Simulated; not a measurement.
# V2O2Cl2, a composed functional: a self-consistent calculation at fixed positions

Program: an electronic-structure code (development build), plane waves with its own PAW datasets. The cell is a known structure type with other elements put in, then strained and with its atoms displaced. It was generated, and needn't be a real material.

## Input

Lengths are in Å, energies in eV and positions fractional. Keys for the starting density, mixing and convergence are left out.

```yaml
crystal:
  lattice:
    - [3.711855, -0.014787, -0.012926]
    - [-0.01324, 3.307484, -0.028292]
    - [-0.028849, -0.070521, 8.431677]
  atoms:
    - { symbol: V, position: [0.26912, 0.256729, 0.132386], spin: 2.0 }
    - { symbol: V, position: [0.70403, 0.740282, 0.886465], spin: 2.0 }
    - { symbol: O, position: [0.29384, 0.691031, 0.956038], spin: 0.0 }
    - { symbol: O, position: [0.74454, 0.311769, 0.065931], spin: 0.0 }
    - { symbol: Cl, position: [0.27516, 0.804965, 0.356291], spin: 0.0 }
    - { symbol: Cl, position: [0.764214, 0.266291, 0.685566], spin: 0.0 }
kpoints:
  mp_grid: { grid: [5, 5, 2], shift: [0, 0, 0] }
magnetization:
  spin_polarized: true
scf:
  occupations: { method: fermi_dirac }
hamiltonian:
  pseudopotentials: { kind: paw }
  xc:
    exchange: pbe
    correlation: pbe
    exx: [{ coeff: 0.256, omega: 0.572 }, { coeff: 0.087 }]
basis:
  ecutwfc: 420
```

## Result

- Free energy: -9123.6385 eV per cell, -1520.6064 eV per atom (its zero depends on the PAW datasets)
- Energy extrapolated to zero smearing: -9123.6384 eV per cell
- Valence electrons: 52
- k-points at the start of the run: 26
- Spin: collinear
- Total spin moment of the cell: about 4.0 μB

Electrons near each atom are the smooth valence density's integral over a sphere (radii in Å: V 1.40, O 0.95, Cl 1.28). The spheres may overlap, only waves up to 11 Å⁻¹ are summed, and the values aren't ionic charges. The spin moments are the program's own, from other spheres that don't overlap.

| Atom | Electrons | Spin moment, μB |
|---|---|---|
| V 1 | 12.32 | 1.50 |
| V 2 | 13.04 | 1.26 |
| O 3 | 5.89 | -0.02 |
| O 4 | 5.79 | 0.01 |
| Cl 5 | 6.22 | -0.01 |
| Cl 6 | 6.29 | 0.00 |

Long-wave Fourier components of the smooth valence density, as its integral over the cell times exp(-iG·r), in electrons:

| h k l | d, Å | Re | Im |
|---|---|---|---|
| 0 0 1 | 8.431 | 21.5 | -0.91 |
| 0 0 2 | 4.215 | 3.92 | 0.12 |
| 1 0 0 | 3.712 | -5.67 | 0.00 |
| 1 0 -1 | 3.406 | 12.0 | 1.74 |
| 1 0 1 | 3.388 | -19.6 | 1.07 |
| 0 1 0 | 3.307 | -3.53 | -0.19 |
| 0 1 -1 | 3.097 | 3.90 | 1.41 |
| 0 1 1 | 3.061 | -12.8 | -0.95 |
| 0 0 3 | 2.810 | -0.33 | -1.47 |
| 1 0 -2 | 2.795 | 3.24 | 2.22 |
| 1 0 2 | 2.776 | -6.07 | -2.67 |
| 0 1 -2 | 2.624 | 21.7 | 2.38 |
| 0 1 2 | 2.581 | -26.1 | 4.99 |
| 1 -1 0 | 2.479 | 2.37 | 1.29 |

This state isn't known to be the ground state.
